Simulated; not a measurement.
# NAuCa3, r2SCAN: a self-consistent calculation at fixed positions

Program: an electronic-structure code (development build), plane waves with its own PAW datasets. The cell is strained, with displaced atoms. It was generated, and needn't be a real material.

## Input

Lengths are in Å, energies in eV and positions fractional. Keys for the starting density, mixing and convergence are left out.

```yaml
crystal:
  lattice:
    - [4.888138, 0.023408, -0.019752]
    - [0.023408, 4.735177, 0.030243]
    - [-0.019752, 0.030243, 4.745189]
  atoms:
    - { symbol: "N", position: [0.510161, 0.482362, 0.507456] }
    - { symbol: Au, position: [0.004085, 0.96746, 0.99123] }
    - { symbol: Ca, position: [0.000415, 0.453177, 0.501029] }
    - { symbol: Ca, position: [0.47739, 0.069667, 0.458819] }
    - { symbol: Ca, position: [0.504064, 0.5285, 0.050892] }
kpoints:
  mp_grid: { grid: [4, 4, 4], shift: [0.0, 0.0, 0.0] }
magnetization:
  spin_polarized: false
scf:
  occupations: { method: methfessel_paxton, width: 0.1945 }
  lower_state_search: "off"
hamiltonian:
  pseudopotentials: { kind: paw }
  xc: r2scan
basis:
  ecutwfc: 500
```

## Result

- Free energy: -19016.0927 eV per cell, -3803.2185 eV per atom (its zero depends on the PAW datasets)
- Energy extrapolated to zero smearing: -19016.0937 eV per cell
- Valence electrons: 54
- k-points at the start of the run: 36
- Spin: not polarised

Electrons near each atom are the smooth valence density's integral over a sphere (radii in Å: N 1.02, Au 1.40, Ca 1.40). The spheres may overlap, only waves up to 11 Å⁻¹ are summed, and the values aren't ionic charges.

| Atom | Electrons |
|---|---|
| N 1 | 4.92 |
| Au 2 | 17.81 |
| Ca 3 | 8.51 |
| Ca 4 | 8.87 |
| Ca 5 | 8.64 |

Long-wave Fourier components of the smooth valence density, as the integral over the cell of the density times exp(-iG·r), in electrons:

| h k l | d, Å | Re | Im |
|---|---|---|---|
| 1 0 0 | 4.888 | 3.52 | -1.02 |
| 0 0 1 | 4.745 | 3.32 | -3.18 |
| 0 1 0 | 4.735 | 2.92 | -1.37 |
| 1 0 -1 | 3.419 | 11.1 | -3.68 |
| 1 1 0 | 3.418 | 11.0 | 1.28 |
| 1 0 1 | 3.390 | 10.7 | 4.47 |
| 1 -1 0 | 3.384 | 11.6 | -4.32 |
| 0 1 1 | 3.373 | 10.9 | 9.34 |
| 0 1 -1 | 3.330 | 11.6 | 7.38 |
| 1 1 1 | 2.778 | 22.1 | 1.14 |
| 1 -1 -1 | 2.775 | 21.8 | -0.05 |
| 1 1 -1 | 2.769 | 22.1 | 0.40 |
| 1 -1 1 | 2.736 | 20.9 | 0.32 |
| 2 0 0 | 2.444 | 26.1 | 0.19 |

This state isn't known to be the ground state.
